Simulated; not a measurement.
# O6Ti4Ag4, PBE +U: a self-consistent calculation at fixed positions

Program: an electronic-structure code (development build), plane waves with its own PAW datasets. The cell is a known structure type with other elements put in, at an estimated volume. It was generated, and needn't be a real material.

## Input

Lengths are in Å, energies in eV and positions fractional. Keys for the starting density, mixing and convergence are left out.

```yaml
crystal:
  lattice:
    - [0.0, 6.02858068, 0.0]
    - [6.02858068, 0.0, 0.0]
    - [3.01429084, 3.01429084, -5.47578885]
  atoms:
    - { symbol: O, position: [0.3869, 0.1369, 0.7262] }
    - { symbol: O, position: [0.1369, 0.3869, 0.2262] }
    - { symbol: O, position: [0.6131, 0.8631, 0.2738] }
    - { symbol: O, position: [0.8631, 0.6131, 0.7738] }
    - { symbol: O, position: [0.625, 0.375, 0.25] }
    - { symbol: O, position: [0.375, 0.625, 0.75] }
    - { symbol: Ti, position: [0.5, 0.5, 0.0], spin: 1.0 }
    - { symbol: Ti, position: [0.5, 0.0, 0.5], spin: 1.0 }
    - { symbol: Ti, position: [0.0, 0.5, 0.0], spin: -1.0 }
    - { symbol: Ti, position: [0.5, 0.5, 0.5], spin: -1.0 }
    - { symbol: Ag, position: [0.0, 0.0, 0.0] }
    - { symbol: Ag, position: [0.0, 0.5, 0.5] }
    - { symbol: Ag, position: [0.5, 0.0, 0.0] }
    - { symbol: Ag, position: [0.0, 0.0, 0.5] }
kpoints:
  mp_grid: { grid: [4, 4, 4], shift: [0.0, 0.0, 0.0] }
magnetization:
  spin_polarized: true
scf:
  occupations: { method: gaussian, width: 0.0264 }
hamiltonian:
  pseudopotentials: { kind: paw }
  xc: pbe
  hubbard:
    projectors: all-electron-ortho-atomic
    sites: [{ species: Ti, l: d, u_eff: 6.69 }]
basis:
  ecutwfc: 420
```

## Result

- Free energy: -43752.6683 eV per cell, -3125.1906 eV per atom (its zero depends on the PAW datasets)
- Energy extrapolated to zero smearing: -43752.6683 eV per cell
- Valence electrons: 160
- k-points at the start of the run: 24
- Spin: collinear
- Total spin moment of the cell: about 0.0 μB

Electrons near each atom are the smooth valence density's integral over a sphere (radii in Å: O 0.95, Ti 1.40, Ag 1.40). The spheres may overlap, only waves up to 11 Å⁻¹ are summed, and the values aren't ionic charges. The spin moments are the program's own, from other spheres that don't overlap.

| Atom | Electrons | Spin moment, μB |
|---|---|---|
| O 1 | 5.79 | 0.00 |
| O 2 | 5.79 | 0.00 |
| O 3 | 5.79 | 0.00 |
| O 4 | 5.79 | 0.00 |
| O 5 | 5.86 | 0.00 |
| O 6 | 5.86 | 0.00 |
| Ti 7 | 11.44 | 1.03 |
| Ti 8 | 11.44 | 1.03 |
| Ti 9 | 11.44 | -1.03 |
| Ti 10 | 11.44 | -1.03 |
| Ag 11 | 18.09 | -0.05 |
| Ag 12 | 18.09 | -0.05 |
| Ag 13 | 18.09 | 0.05 |
| Ag 14 | 18.09 | 0.05 |

Long-wave Fourier components of the smooth valence density, as its integral over the cell times exp(-iG·r), in electrons:

| h k l | d, Å | Re | Im |
|---|---|---|---|
| 0 1 0 | 5.281 | 4.09 | 0.00 |
| 0 1 1 | 5.281 | 4.09 | 0.00 |
| 1 0 0 | 5.281 | 4.09 | 0.00 |
| 1 0 1 | 5.281 | -4.09 | 0.00 |
| 1 1 0 | 3.364 | -9.12 | 0.00 |
| 1 -1 1 | 3.364 | 9.14 | 0.00 |
| 1 -1 -1 | 3.364 | -9.14 | 0.00 |
| 1 1 2 | 3.364 | 9.12 | 0.00 |
| 0 1 2 | 3.123 | 14.6 | 0.00 |
| 0 1 -1 | 3.123 | 14.6 | 0.00 |
| 1 0 2 | 3.123 | 14.6 | 0.00 |
| 1 0 -1 | 3.123 | -14.6 | 0.00 |
| 0 2 1 | 3.014 | 26.8 | 0.00 |
| 2 0 1 | 3.014 | -26.8 | 0.00 |

This state isn't known to be the ground state.
